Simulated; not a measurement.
# Ce2Si4Cr4C2, a composed functional: a self-consistent calculation at fixed positions

Program: an electronic-structure code (development build), plane waves with its own PAW datasets. The cell is strained, with displaced atoms. It was generated, and needn't be a real material.

## Input

Lengths are in Å, energies in eV and positions fractional. Keys for the starting density, mixing and convergence are left out.

```yaml
crystal:
  lattice:
    - [8.116499, 0.093797, 0.049076]
    - [0.046899, 3.966446, -0.063909]
    - [0.03232, -0.084177, 4.977659]
  atoms:
    - { symbol: Ce, position: [0.972818, 0.991694, 0.986022] }
    - { symbol: Ce, position: [0.496058, 0.951918, 0.00709] }
    - { symbol: Si, position: [0.246402, 0.480712, 0.176159] }
    - { symbol: Si, position: [0.756665, 0.47107, 0.202764] }
    - { symbol: Si, position: [0.234343, 0.492939, 0.727799] }
    - { symbol: Si, position: [0.730327, 0.423796, 0.80128] }
    - { symbol: Cr, position: [0.033612, 0.502199, 0.510165] }
    - { symbol: Cr, position: [0.519461, 0.533852, 0.480442] }
    - { symbol: Cr, position: [0.265753, 0.993285, 0.476513] }
    - { symbol: Cr, position: [0.755133, 0.050205, 0.515244] }
    - { symbol: C, position: [0.024829, 0.990325, 0.559163] }
    - { symbol: C, position: [0.515409, 0.985457, 0.492252] }
kpoints:
  mp_grid: { grid: [3, 5, 4], shift: [0.0, 0.5, 0.0] }
magnetization:
  spin_polarized: false
scf:
  occupations: { method: cold, width: 0.1402 }
  lower_state_search: standard
hamiltonian:
  pseudopotentials: { kind: paw }
  xc: { exchange: r2scan, correlation: pbe }
basis:
  ecutwfc: 500
```

## Result

- Free energy: -29766.0447 eV per cell, -2480.5037 eV per atom (its zero depends on the PAW datasets)
- Energy extrapolated to zero smearing: -29766.0375 eV per cell
- Valence electrons: 104
- k-points at the start of the run: 31
- Spin: not polarised

Electrons near each atom are the smooth valence density's integral over a sphere (radii in Å: Ce 1.40, Si 1.40, Cr 1.40, C 1.06). The spheres may overlap, only waves up to 11 Å⁻¹ are summed, and the values aren't ionic charges.

| Atom | Electrons |
|---|---|
| Ce 1 | 9.64 |
| Ce 2 | 9.52 |
| Si 3 | 3.86 |
| Si 4 | 4.15 |
| Si 5 | 4.44 |
| Si 6 | 4.44 |
| Cr 7 | 14.34 |
| Cr 8 | 14.25 |
| Cr 9 | 14.17 |
| Cr 10 | 14.20 |
| C 11 | 4.05 |
| C 12 | 4.13 |

Long-wave Fourier components of the smooth valence density, as its integral over the cell times exp(-iG·r), in electrons:

| h k l | d, Å | Re | Im |
|---|---|---|---|
| 1 0 0 | 8.114 | -1.10 | 0.21 |
| 0 0 1 | 4.975 | -35.1 | 0.33 |
| 1 0 1 | 4.266 | -1.25 | 7.17 |
| 1 0 -1 | 4.217 | 3.01 | -1.57 |
| 2 0 0 | 4.057 | 9.94 | -4.07 |
| 0 1 0 | 3.964 | 11.1 | 0.68 |
| 1 1 0 | 3.595 | 3.63 | -2.32 |
| 1 -1 0 | 3.529 | -5.03 | 5.09 |
| 2 0 1 | 3.165 | 5.57 | 7.74 |
| 0 1 -1 | 3.152 | 3.12 | 0.45 |
| 2 0 -1 | 3.124 | 3.58 | 6.16 |
| 0 1 1 | 3.051 | 4.57 | 2.38 |
| 1 1 -1 | 2.948 | 1.33 | 0.16 |
| 1 -1 1 | 2.928 | 1.80 | -1.61 |

This state isn't known to be the ground state.
